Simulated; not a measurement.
# O6NiMoFeSr, a composed functional: a self-consistent calculation at fixed positions

Program: an electronic-structure code (development build), plane waves with its own PAW datasets. The cell is a crystal's, with a point defect. It was generated, and needn't be a real material.

## Input

Lengths are in Å, energies in eV and positions fractional. Keys for the starting density, mixing and convergence are left out.

```yaml
crystal:
  lattice:
    - [-0.011359, 5.402255, 0.020688]
    - [5.377033, -0.011359, -0.005468]
    - [2.686727, 2.680731, -3.7995]
  atoms:
    - { symbol: O, position: [0.248385, 0.241817, 0.520383] }
    - { symbol: O, position: [0.746413, 0.748708, 0.499844] }
    - { symbol: Ni, position: [0.489955, 0.496872, 0.004718] }
    - { symbol: Mo, position: [0.007239, 0.006147, 0.993259] }
    - { symbol: Fe, position: [0.752251, 0.238416, 0.509895] }
    - { symbol: Sr, position: [0.247084, 0.752374, 0.505388] }
    - { symbol: O, position: [0.220384, 0.271483, 0.995102] }
    - { symbol: O, position: [0.273122, 0.790112, 0.987423] }
    - { symbol: O, position: [0.786272, 0.729511, 0.998047] }
    - { symbol: O, position: [0.730054, 0.214781, 0.997848] }
kpoints:
  mp_grid: { grid: [4, 4, 5], shift: [0.0, 0.0, 0.0] }
magnetization:
  spin_polarized: false
scf:
  occupations: { method: fermi_dirac }
  lower_state_search: "off"
hamiltonian:
  pseudopotentials: { kind: paw }
  xc: { exchange: { slater: 0.48, rpbe: 0.52 }, correlation: lda }
total_charge: 2
basis:
  ecutwfc: 420
```

## Result

- Free energy: -22165.6075 eV per cell, -2216.5607 eV per atom (its zero depends on the PAW datasets)
- Energy extrapolated to zero smearing: -22165.3722 eV per cell
- Valence electrons: 92
- k-points at the start of the run: 42
- Spin: not polarised

Electrons near each atom are the smooth valence density's integral over a sphere (radii in Å: O 0.95, Ni 1.38, Mo 1.40, Fe 1.40, Sr 1.40). The spheres may overlap, only waves up to 11 Å⁻¹ are summed, and the values aren't ionic charges.

| Atom | Electrons |
|---|---|
| O 1 | 5.70 |
| O 2 | 5.61 |
| Ni 3 | 18.05 |
| Mo 4 | 14.21 |
| Fe 5 | 14.48 |
| Sr 6 | 8.04 |
| O 7 | 5.68 |
| O 8 | 5.66 |
| O 9 | 5.62 |
| O 10 | 5.63 |

Long-wave Fourier components of the smooth valence density, as its integral over the cell times exp(-iG·r), in electrons:

| h k l | d, Å | Re | Im |
|---|---|---|---|
| 1 0 0 | 4.422 | -4.30 | 5.07 |
| 0 1 1 | 4.396 | -4.48 | 6.73 |
| 1 0 1 | 4.390 | -4.29 | -7.08 |
| 0 1 0 | 4.388 | -2.95 | -7.17 |
| 1 -1 0 | 3.819 | 14.8 | 1.11 |
| 0 0 1 | 3.807 | 15.3 | 2.27 |
| 1 1 1 | 3.803 | 14.7 | 0.67 |
| 1 -1 -1 | 2.705 | 25.3 | 0.23 |
| 2 0 1 | 2.701 | 26.6 | -0.36 |
| 1 1 0 | 2.696 | 25.1 | 0.72 |
| 0 2 1 | 2.688 | 26.7 | 0.25 |
| 1 -1 1 | 2.687 | 25.2 | -0.94 |
| 1 1 2 | 2.685 | 25.3 | 0.40 |
| 2 -1 0 | 2.309 | -3.49 | -8.06 |

This state isn't known to be the ground state.
